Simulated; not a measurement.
# NdB2Ru3, PBE: a self-consistent calculation at fixed positions

Program: an electronic-structure code (development build), plane waves with its own PAW datasets. The cell is a crystal's, with a point defect. It was generated, and needn't be a real material.

## Input

Lengths are in Å, energies in eV and positions fractional. Keys for the starting density, mixing and convergence are left out.

```yaml
crystal:
  lattice:
    - [2.704452, 4.569421, -0.021395]
    - [-2.712392, 4.574006, 0.012162]
    - [-0.018477, -0.002935, 3.144714]
  atoms:
    - { symbol: Nd, position: [0.032807, 0.992062, 0.994841] }
    - { symbol: B, position: [0.320489, 0.340123, 0.006253] }
    - { symbol: B, position: [0.66474, 0.678557, 0.010213] }
    - { symbol: Ru, position: [0.477107, 0.506381, 0.513339] }
    - { symbol: Ru, position: [0.482608, 0.997714, 0.442299] }
    - { symbol: Ru, position: [0.019148, 0.496695, 0.511435] }
kpoints:
  mp_grid: { grid: [4, 4, 6], shift: [0.5, 0.0, 0.0] }
magnetization:
  spin_polarized: false
scf:
  occupations: { method: fermi_dirac }
  lower_state_search: "off"
hamiltonian:
  pseudopotentials: { kind: paw }
  xc: pbe
basis:
  ecutwfc: 420
```

## Result

- Free energy: -25279.4260 eV per cell, -4213.2377 eV per atom (its zero depends on the PAW datasets)
- Energy extrapolated to zero smearing: -25279.2066 eV per cell
- Valence electrons: 68
- k-points at the start of the run: 48
- Spin: not polarised

Electrons near each atom are the smooth valence density's integral over a sphere (radii in Å: Nd 1.40, B 1.15, Ru 1.40). The spheres may overlap, only waves up to 11 Å⁻¹ are summed, and the values aren't ionic charges.

| Atom | Electrons |
|---|---|
| Nd 1 | 11.75 |
| B 2 | 3.33 |
| B 3 | 3.07 |
| Ru 4 | 15.62 |
| Ru 5 | 15.66 |
| Ru 6 | 15.65 |

Long-wave Fourier components of the smooth valence density, as its integral over the cell times exp(-iG·r), in electrons:

| h k l | d, Å | Re | Im |
|---|---|---|---|
| 0 1 0 | 4.664 | -5.03 | 1.05 |
| 1 0 0 | 4.657 | -5.06 | -6.95 |
| 1 1 0 | 4.572 | -5.28 | -0.49 |
| 0 0 1 | 3.144 | -19.6 | -1.98 |
| 1 -1 0 | 2.708 | -1.14 | 0.83 |
| 1 2 0 | 2.658 | -0.95 | -3.18 |
| 2 1 0 | 2.654 | -1.11 | -0.14 |
| 1 0 -1 | 2.620 | 12.1 | -1.22 |
| 0 1 1 | 2.619 | 13.3 | -4.08 |
| 0 1 -1 | 2.596 | 13.0 | 4.12 |
| 1 1 -1 | 2.593 | 12.3 | -4.82 |
| 1 0 1 | 2.592 | 11.7 | 5.01 |
| 1 1 1 | 2.588 | 11.2 | 1.78 |
| 0 2 0 | 2.332 | 25.1 | 0.55 |

This state isn't known to be the ground state.
